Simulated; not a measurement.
# Sm2Cs2Se6Zn2, a composed functional: a self-consistent calculation at fixed positions

Program: an electronic-structure code (development build), plane waves with its own PAW datasets. The cell is strained, with displaced atoms. It was generated, and needn't be a real material.

## Input

Lengths are in Å, energies in eV and positions fractional. Keys for the starting density, mixing and convergence are left out.

```yaml
crystal:
  lattice:
    - [4.416921, -0.124608, -0.187217]
    - [2.442507, -7.719302, -0.289897]
    - [0.495644, -0.276671, -11.300426]
  atoms:
    - { symbol: Sm, position: [0.02673, 0.98985, 0.001189] }
    - { symbol: Sm, position: [0.017458, 0.006165, 0.505695] }
    - { symbol: Cs, position: [0.75835, 0.517403, 0.739866] }
    - { symbol: Cs, position: [0.282604, 0.464385, 0.253745] }
    - { symbol: Se, position: [0.387655, 0.255685, 0.929435] }
    - { symbol: Se, position: [0.635894, 0.754816, 0.445212] }
    - { symbol: Se, position: [0.61784, 0.767553, 0.056687] }
    - { symbol: Se, position: [0.400268, 0.238383, 0.554564] }
    - { symbol: Se, position: [0.045533, 0.883805, 0.760164] }
    - { symbol: Se, position: [0.948848, 0.110675, 0.241713] }
    - { symbol: Zn, position: [0.442064, 0.096048, 0.747086] }
    - { symbol: Zn, position: [0.521316, 0.915555, 0.244648] }
kpoints:
  mp_grid: { grid: [4, 3, 2], shift: [0.0, 0.5, 0.5] }
magnetization:
  spin_polarized: false
scf:
  occupations: { method: fermi_dirac, width: 0.1224 }
  lower_state_search: standard
hamiltonian:
  pseudopotentials: { kind: paw }
  xc: { exchange: r2scan, correlation: pbesol }
basis:
  ecutwfc: 500
```

## Result

- Free energy: -67505.0966 eV per cell, -5625.4247 eV per atom (its zero depends on the PAW datasets)
- Energy extrapolated to zero smearing: -67504.8358 eV per cell
- Valence electrons: 170
- k-points at the start of the run: 12
- Spin: not polarised

Electrons near each atom are the smooth valence density's integral over a sphere (radii in Å: Sm 1.40, Cs 1.40, Se 1.40, Zn 1.40). The spheres may overlap, only waves up to 11 Å⁻¹ are summed, and the values aren't ionic charges.

| Atom | Electrons |
|---|---|
| Sm 1 | 13.58 |
| Sm 2 | 13.56 |
| Cs 3 | 6.70 |
| Cs 4 | 6.70 |
| Se 5 | 15.06 |
| Se 6 | 15.07 |
| Se 7 | 15.17 |
| Se 8 | 15.16 |
| Se 9 | 15.10 |
| Se 10 | 15.13 |
| Zn 11 | 11.18 |
| Zn 12 | 11.16 |

Long-wave Fourier components of the smooth valence density, as the integral over the cell of the density times exp(-iG·r), in electrons:

| h k l | d, Å | Re | Im |
|---|---|---|---|
| 0 0 1 | 11.260 | 0.62 | 1.65 |
| 0 1 0 | 7.641 | 57.9 | -0.80 |
| 0 1 1 | 6.464 | 13.2 | 1.05 |
| 0 1 -1 | 6.191 | -9.91 | 3.19 |
| 0 0 2 | 5.630 | 5.70 | -0.58 |
| 0 1 2 | 4.636 | -0.90 | -0.14 |
| 0 1 -2 | 4.435 | -1.99 | 5.73 |
| 1 1 0 | 4.291 | -9.73 | -0.04 |
| 1 0 0 | 4.166 | -11.3 | -2.19 |
| 1 1 1 | 4.143 | -17.9 | -0.54 |
| 1 0 1 | 3.995 | 16.8 | -1.55 |
| 1 1 -1 | 3.889 | 22.3 | 0.79 |
| 1 0 -1 | 3.825 | -14.3 | -2.66 |
| 0 2 0 | 3.821 | -8.94 | 3.60 |

This state isn't known to be the ground state. Spin polarisation was switched off, and a magnetic state may lie much lower.
